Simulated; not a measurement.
# Bi4C10Ge2, a composed functional: a self-consistent calculation at fixed positions

Program: an electronic-structure code (development build), plane waves with its own PAW datasets. The cell is a known structure type with other elements put in, at an estimated volume, with no exact symmetry. It was generated, and needn't be a real material.

## Input

Lengths are in Å, energies in eV and positions fractional. Keys for the starting density, mixing and convergence are left out.

```yaml
crystal:
  lattice:
    - [-0.04663104, 5.57808462, 0.07303779]
    - [7.93036057, -2.85554234, -0.14384264]
    - [0.07365425, -0.07148177, -5.2326145]
  atoms:
    - { symbol: Bi, position: [0.390782, 0.327284, 0.746193] }
    - { symbol: Bi, position: [0.604174, 0.66586, 0.251396] }
    - { symbol: Bi, position: [0.062407, 0.660399, 0.747244] }
    - { symbol: Bi, position: [0.938032, 0.3312, 0.254624] }
    - { symbol: C, position: [0.570941, 0.000851, 0.457917] }
    - { symbol: C, position: [0.425606, 0.999432, 0.973026] }
    - { symbol: C, position: [0.267333, 0.188689, 0.327021] }
    - { symbol: C, position: [0.734337, 0.809004, 0.824041] }
    - { symbol: C, position: [0.066958, 0.805325, 0.332066] }
    - { symbol: C, position: [0.946029, 0.199016, 0.827937] }
    - { symbol: Ge, position: [0.682398, 0.000573, 0.789136] }
    - { symbol: Ge, position: [0.306205, 0.992221, 0.294083] }
    - { symbol: C, position: [0.732579, 0.509314, 0.534191] }
    - { symbol: C, position: [0.269389, 0.501346, 0.034686] }
    - { symbol: C, position: [0.235663, 0.496004, 0.5174] }
    - { symbol: C, position: [0.774027, 0.511084, 0.027554] }
kpoints:
  mp_grid: { grid: [4, 3, 4], shift: [0.5, 0.5, 0.0] }
magnetization:
  spin_polarized: false
scf:
  occupations: { method: fermi_dirac, width: 0.1498 }
  lower_state_search: "off"
hamiltonian:
  pseudopotentials: { kind: paw }
  xc: { exchange: { rpw86: 0.59, slater: 0.41 }, correlation: pbesol }
basis:
  ecutwfc: 420
```

## Result

- Free energy: -60168.2500 eV per cell, -3760.5156 eV per atom (its zero depends on the PAW datasets)
- Energy extrapolated to zero smearing: -60167.8508 eV per cell
- Valence electrons: 128
- k-points at the start of the run: 24
- Spin: not polarised

Electrons near each atom are the smooth valence density's integral over a sphere (radii in Å: Bi 1.40, C 1.06, Ge 1.40). The spheres may overlap, only waves up to 11 Å⁻¹ are summed, and the values aren't ionic charges.

| Atom | Electrons |
|---|---|
| Bi 1 | 12.97 |
| Bi 2 | 13.03 |
| Bi 3 | 13.03 |
| Bi 4 | 12.99 |
| C 5 | 3.95 |
| C 6 | 3.85 |
| C 7 | 3.61 |
| C 8 | 3.61 |
| C 9 | 3.73 |
| C 10 | 3.57 |
| Ge 11 | 14.83 |
| Ge 12 | 15.22 |
| C 13 | 3.64 |
| C 14 | 3.58 |
| C 15 | 3.62 |
| C 16 | 3.58 |

Long-wave Fourier components of the smooth valence density, as its integral over the cell times exp(-iG·r), in electrons:

| h k l | d, Å | Re | Im |
|---|---|---|---|
| 0 1 0 | 7.904 | -2.75 | 0.35 |
| 1 -1 0 | 5.285 | -6.77 | 0.14 |
| 1 0 0 | 5.232 | -6.28 | -0.98 |
| 0 0 1 | 5.230 | -1.41 | -0.38 |
| 0 1 1 | 4.417 | 0.97 | -0.10 |
| 0 1 -1 | 4.308 | -0.82 | 0.23 |
| 0 2 0 | 3.952 | 10.5 | -0.55 |
| 1 -2 0 | 3.861 | -20.8 | 0.13 |
| 1 1 0 | 3.799 | -21.0 | -0.83 |
| 1 -1 -1 | 3.783 | 6.42 | 6.60 |
| 1 0 -1 | 3.728 | 6.54 | 6.54 |
| 1 0 1 | 3.670 | -6.81 | 6.06 |
| 1 -1 1 | 3.656 | -6.53 | 6.18 |
| 0 2 1 | 3.195 | 1.18 | -0.82 |

This state isn't known to be the ground state.
